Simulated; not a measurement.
# Si3Eu, r2SCAN: a self-consistent calculation at fixed positions

Program: an electronic-structure code (development build), plane waves with its own PAW datasets. The cell is a known structure type with other elements put in, then strained and with its atoms displaced. It was generated, and needn't be a real material.

## Input

Lengths are in Å, energies in eV and positions fractional. Keys for the starting density, mixing and convergence are left out.

```yaml
crystal:
  lattice:
    - [4.160242, 0.021127, -0.033847]
    - [0.021127, 4.380005, -0.118567]
    - [-0.033847, -0.118567, 4.097788]
  atoms:
    - { symbol: Si, position: [0.049822, 0.410781, 0.473729] }
    - { symbol: Si, position: [0.566862, 0.015661, 0.52823] }
    - { symbol: Si, position: [0.461204, 0.420606, 0.986653] }
    - { symbol: Eu, position: [0.133608, 0.989584, 0.05493] }
kpoints:
  mp_grid: { grid: [4, 4, 5], shift: [0.0, 0.0, 0.0] }
magnetization:
  spin_polarized: false
scf:
  occupations: { method: fermi_dirac }
  lower_state_search: standard
hamiltonian:
  pseudopotentials: { kind: paw }
  xc: r2scan
basis:
  ecutwfc: 500
```

## Result

- Free energy: -10688.6618 eV per cell, -2672.1655 eV per atom (its zero depends on the PAW datasets)
- Energy extrapolated to zero smearing: -10688.5692 eV per cell
- Valence electrons: 29
- k-points at the start of the run: 42
- Spin: not polarised

Electrons near each atom are the smooth valence density's integral over a sphere (radii in Å: Si 1.40, Eu 1.40). The spheres may overlap, only waves up to 11 Å⁻¹ are summed, and the values aren't ionic charges.

| Atom | Electrons |
|---|---|
| Si 1 | 3.32 |
| Si 2 | 3.29 |
| Si 3 | 3.45 |
| Eu 4 | 15.25 |

Long-wave Fourier components of the smooth valence density, as its integral over the cell times exp(-iG·r), in electrons:

| h k l | d, Å | Re | Im |
|---|---|---|---|
| 0 1 0 | 4.375 | 11.0 | -1.65 |
| 1 0 0 | 4.160 | 6.22 | -9.54 |
| 0 0 1 | 4.093 | 9.51 | -3.99 |
| 0 1 -1 | 3.076 | 7.93 | 3.81 |
| 1 1 0 | 3.028 | 5.56 | -5.87 |
| 1 -1 0 | 3.001 | 5.32 | -6.67 |
| 1 0 -1 | 2.941 | 7.36 | -4.44 |
| 0 1 1 | 2.909 | 7.86 | -2.30 |
| 1 0 1 | 2.894 | 2.32 | -9.33 |
| 1 1 -1 | 2.495 | 8.50 | -3.13 |
| 1 -1 1 | 2.451 | 3.67 | -7.94 |
| 1 -1 -1 | 2.390 | 7.23 | -4.42 |
| 1 1 1 | 2.378 | 3.92 | -6.43 |
| 0 2 0 | 2.187 | 6.78 | 0.96 |

This state isn't known to be the ground state.
